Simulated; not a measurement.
# Ca4Se4, a composed functional: a self-consistent calculation at fixed positions

Program: an electronic-structure code (development build), plane waves with its own PAW datasets. The cell is a known structure type with other elements put in, at an estimated volume. It was generated, and needn't be a real material.

## Input

Lengths are in Å, energies in eV and positions fractional. Keys for the starting density, mixing and convergence are left out.

```yaml
crystal:
  lattice:
    - [6.006265, 0.0, 0.0]
    - [0.0, 6.006265, 0.0]
    - [0.0, 0.0, 6.480375]
  atoms:
    - { symbol: Ca, position: [0.25, 0.25, 0.25] }
    - { symbol: Ca, position: [0.25, 0.75, 0.75] }
    - { symbol: Ca, position: [0.75, 0.75, 0.25] }
    - { symbol: Ca, position: [0.75, 0.25, 0.75] }
    - { symbol: Se, position: [0.0, 0.0, 0.0] }
    - { symbol: Se, position: [0.5, 0.5, 0.5] }
    - { symbol: Se, position: [0.0, 0.0, 0.5] }
    - { symbol: Se, position: [0.5, 0.5, 0.0] }
kpoints:
  mp_grid: { grid: [2, 2, 2], shift: [0, 0, 0] }
magnetization:
  spin_polarized: false
scf:
  occupations: { method: cold, width: 0.0271 }
hamiltonian:
  pseudopotentials: { kind: paw }
  xc:
    exchange: pbe
    correlation: pbe
    exx: { coeff: 0.156, omega: 0.158 }
basis:
  ecutwfc: 420
```

## Result

The hybrid ran on the mesh above. Its free energy and density were then corrected to a 3×3×3 mesh, by adding the change that a PBE run showed between the two meshes.

- Free energy: -29159.3371 eV per cell, -3644.9171 eV per atom (its zero depends on the PAW datasets)
- Valence electrons: 104
- k-points at the start of the run: 6
- Spin: not polarised

Electrons near each atom are the smooth valence density's integral over a sphere (radii in Å: Ca 1.40, Se 1.40). The spheres may overlap, only waves up to 11 Å⁻¹ are summed, and the values aren't ionic charges.

| Atom | Electrons |
|---|---|
| Ca 1 | 8.64 |
| Ca 2 | 8.64 |
| Ca 3 | 8.64 |
| Ca 4 | 8.64 |
| Se 5 | 15.28 |
| Se 6 | 15.28 |
| Se 7 | 15.28 |
| Se 8 | 15.28 |

Long-wave Fourier components of the smooth valence density, as its integral over the cell times exp(-iG·r), in electrons:

| h k l | d, Å | Re | Im |
|---|---|---|---|
| 1 1 0 | 4.247 | 53.3 | 0.00 |
| 1 -1 0 | 4.247 | 53.3 | 0.00 |
| 1 1 1 | 3.552 | 0.00 | 25.4 |
| 1 1 -1 | 3.552 | 0.00 | -25.4 |
| 1 -1 1 | 3.552 | 0.00 | -25.4 |
| 1 -1 -1 | 3.552 | 0.00 | 25.4 |
| 0 0 2 | 3.240 | 22.6 | 0.00 |
| 0 2 0 | 3.003 | 20.9 | 0.00 |
| 2 0 0 | 3.003 | 20.9 | 0.00 |
| 1 1 2 | 2.576 | 38.9 | 0.00 |
| 1 1 -2 | 2.576 | 38.9 | 0.00 |
| 1 -1 2 | 2.576 | 38.9 | 0.00 |
| 1 -1 -2 | 2.576 | 38.9 | 0.00 |
| 0 2 2 | 2.203 | 50.6 | 0.00 |

This state isn't known to be the ground state.
